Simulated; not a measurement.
# Ga4Cd2S8, r2SCAN: a self-consistent calculation at fixed positions

Program: an electronic-structure code (development build), plane waves with its own PAW datasets. The cell is a slab in vacuum. It was generated, and needn't be a real material.

## Input

Lengths are in Å, energies in eV and positions fractional. Keys for the starting density, mixing and convergence are left out.

```yaml
crystal:
  lattice:
    - [6.585963, 0.0, 0.0]
    - [2.245064, 5.119959, 0.0]
    - [0.0, 0.0, 26.22619201]
  atoms:
    - { symbol: Ga, position: [0.988837, 0.521914, 0.32410348] }
    - { symbol: Ga, position: [0.549796, 0.263183, 0.50933724] }
    - { symbol: Ga, position: [0.914632, 0.535075, 0.46427137] }
    - { symbol: Ga, position: [0.381652, 0.329786, 0.64542061] }
    - { symbol: Cd, position: [0.238493, 0.927983, 0.41539241] }
    - { symbol: Cd, position: [0.755857, 0.616925, 0.6008873] }
    - { symbol: S, position: [0.183826, 0.19361, 0.48788385] }
    - { symbol: S, position: [0.671678, 0.954666, 0.67589652] }
    - { symbol: S, position: [0.604777, 0.463157, 0.43882072] }
    - { symbol: S, position: [0.089999, 0.191301, 0.62909555] }
    - { symbol: S, position: [0.925443, 0.762301, 0.39104191] }
    - { symbol: S, position: [0.433714, 0.555642, 0.58382147] }
    - { symbol: S, position: [0.364616, 0.102409, 0.33825296] }
    - { symbol: S, position: [0.863988, 0.833174, 0.52752178] }
kpoints:
  mp_grid: { grid: [3, 4, 1], shift: [0.5, 0.0, 0.0] }
magnetization:
  spin_polarized: false
scf:
  occupations: { method: methfessel_paxton, width: 0.2249 }
  lower_state_search: "off"
hamiltonian:
  pseudopotentials: { kind: paw }
  xc: r2scan
efield:
  axis: 3
  dipole_correction: true
basis:
  ecutwfc: 500
```

## Result

- Free energy: -38947.4616 eV per cell, -2781.9615 eV per atom (its zero depends on the PAW datasets)
- Energy extrapolated to zero smearing: -38947.4437 eV per cell
- Valence electrons: 140
- k-points at the start of the run: 7
- Spin: not polarised

Electrons near each atom are the smooth valence density's integral over a sphere (radii in Å: Ga 1.40, Cd 1.40, S 1.32). The spheres may overlap, only waves up to 11 Å⁻¹ are summed, and the values aren't ionic charges.

| Atom | Electrons |
|---|---|
| Ga 1 | 11.80 |
| Ga 2 | 11.85 |
| Ga 3 | 12.45 |
| Ga 4 | 12.06 |
| Cd 5 | 18.73 |
| Cd 6 | 18.81 |
| S 7 | 5.48 |
| S 8 | 5.13 |
| S 9 | 5.33 |
| S 10 | 5.12 |
| S 11 | 5.44 |
| S 12 | 5.46 |
| S 13 | 5.07 |
| S 14 | 5.31 |

Long-wave Fourier components of the smooth valence density, as the integral over the cell of the density times exp(-iG·r), in electrons:

| h k l | d, Å | Re | Im |
|---|---|---|---|
| 0 0 1 | 26.226 | -109 | 0.42 |
| 0 0 2 | 13.113 | 41.3 | -1.28 |
| 0 0 3 | 8.742 | 13.6 | -0.43 |
| 0 0 4 | 6.556 | -27.2 | 8.28 |
| 1 0 0 | 6.032 | 3.69 | 2.90 |
| 1 0 1 | 5.878 | -15.7 | -23.2 |
| 1 0 -1 | 5.878 | 12.6 | 15.2 |
| 1 0 2 | 5.480 | 19.6 | 28.9 |
| 1 0 -2 | 5.480 | -24.1 | -15.6 |
| 0 0 5 | 5.245 | 11.1 | -20.1 |
| 0 1 0 | 5.120 | -19.8 | 0.94 |
| 0 1 1 | 5.025 | 22.5 | -7.00 |
| 0 1 -1 | 5.025 | 7.65 | 4.24 |
| 1 1 0 | 5.024 | -29.6 | -7.28 |

This state isn't known to be the ground state.
